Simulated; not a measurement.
# Si4Yb3EuRh4, PBE: a self-consistent calculation at fixed positions

Program: an electronic-structure code (development build), plane waves with its own PAW datasets. The cell is a crystal's, with a point defect. It was generated, and needn't be a real material.

## Input

Lengths are in Å, energies in eV and positions fractional. Keys for the starting density, mixing and convergence are left out.

```yaml
crystal:
  lattice:
    - [6.778544, -0.007634, 0.042701]
    - [-0.004739, 4.262656, 0.007954]
    - [0.047539, 0.014266, 7.585891]
  atoms:
    - { symbol: Si, position: [0.237078, 0.230209, 0.109325] }
    - { symbol: Si, position: [0.282762, 0.726401, 0.61515] }
    - { symbol: Si, position: [0.72178, 0.255282, 0.403773] }
    - { symbol: Si, position: [0.807694, 0.793528, 0.864754] }
    - { symbol: Yb, position: [0.983758, 0.264029, 0.687496] }
    - { symbol: Yb, position: [0.495669, 0.740469, 0.201724] }
    - { symbol: Eu, position: [0.48942, 0.247229, 0.812141] }
    - { symbol: Yb, position: [0.014587, 0.721222, 0.296113] }
    - { symbol: Rh, position: [0.331052, 0.24072, 0.45813] }
    - { symbol: Rh, position: [0.159258, 0.765397, 0.947004] }
    - { symbol: Rh, position: [0.837642, 0.24406, 0.046258] }
    - { symbol: Rh, position: [0.64699, 0.733537, 0.548432] }
kpoints:
  mp_grid: { grid: [3, 4, 3], shift: [0.5, 0.0, 0.0] }
magnetization:
  spin_polarized: false
scf:
  occupations: { method: fermi_dirac }
  lower_state_search: "off"
hamiltonian:
  pseudopotentials: { kind: paw }
  xc: pbe
basis:
  ecutwfc: 420
```

## Result

- Free energy: -78309.4586 eV per cell, -6525.7882 eV per atom (its zero depends on the PAW datasets)
- Energy extrapolated to zero smearing: -78308.8519 eV per cell
- Valence electrons: 173
- k-points at the start of the run: 19
- Spin: not polarised

Electrons near each atom are the smooth valence density's integral over a sphere (radii in Å: Si 1.40, Yb 1.40, Eu 1.40, Rh 1.40). The spheres may overlap, only waves up to 11 Å⁻¹ are summed, and the values aren't ionic charges.

| Atom | Electrons |
|---|---|
| Si 1 | 3.51 |
| Si 2 | 3.58 |
| Si 3 | 3.50 |
| Si 4 | 3.56 |
| Yb 5 | 22.21 |
| Yb 6 | 22.13 |
| Eu 7 | 14.89 |
| Yb 8 | 22.12 |
| Rh 9 | 16.36 |
| Rh 10 | 16.39 |
| Rh 11 | 16.27 |
| Rh 12 | 16.41 |

Long-wave Fourier components of the smooth valence density, as its integral over the cell times exp(-iG·r), in electrons:

| h k l | d, Å | Re | Im |
|---|---|---|---|
| 0 0 1 | 7.585 | -3.14 | -5.98 |
| 1 0 0 | 6.778 | 6.63 | -2.55 |
| 1 0 1 | 5.086 | 3.10 | 6.59 |
| 1 0 -1 | 5.023 | 9.08 | -6.40 |
| 0 1 0 | 4.263 | -4.48 | 6.47 |
| 0 0 2 | 3.793 | -9.23 | -5.49 |
| 0 1 1 | 3.722 | 47.3 | 5.53 |
| 0 1 -1 | 3.710 | -38.9 | 0.17 |
| 1 -1 0 | 3.612 | -6.02 | 6.29 |
| 1 1 0 | 3.605 | 1.23 | -9.65 |
| 2 0 0 | 3.389 | 37.5 | 2.10 |
| 1 0 2 | 3.328 | 13.0 | 2.23 |
| 1 0 -2 | 3.292 | -24.5 | -1.73 |
| 1 1 1 | 3.268 | 40.1 | 3.22 |

This state isn't known to be the ground state.
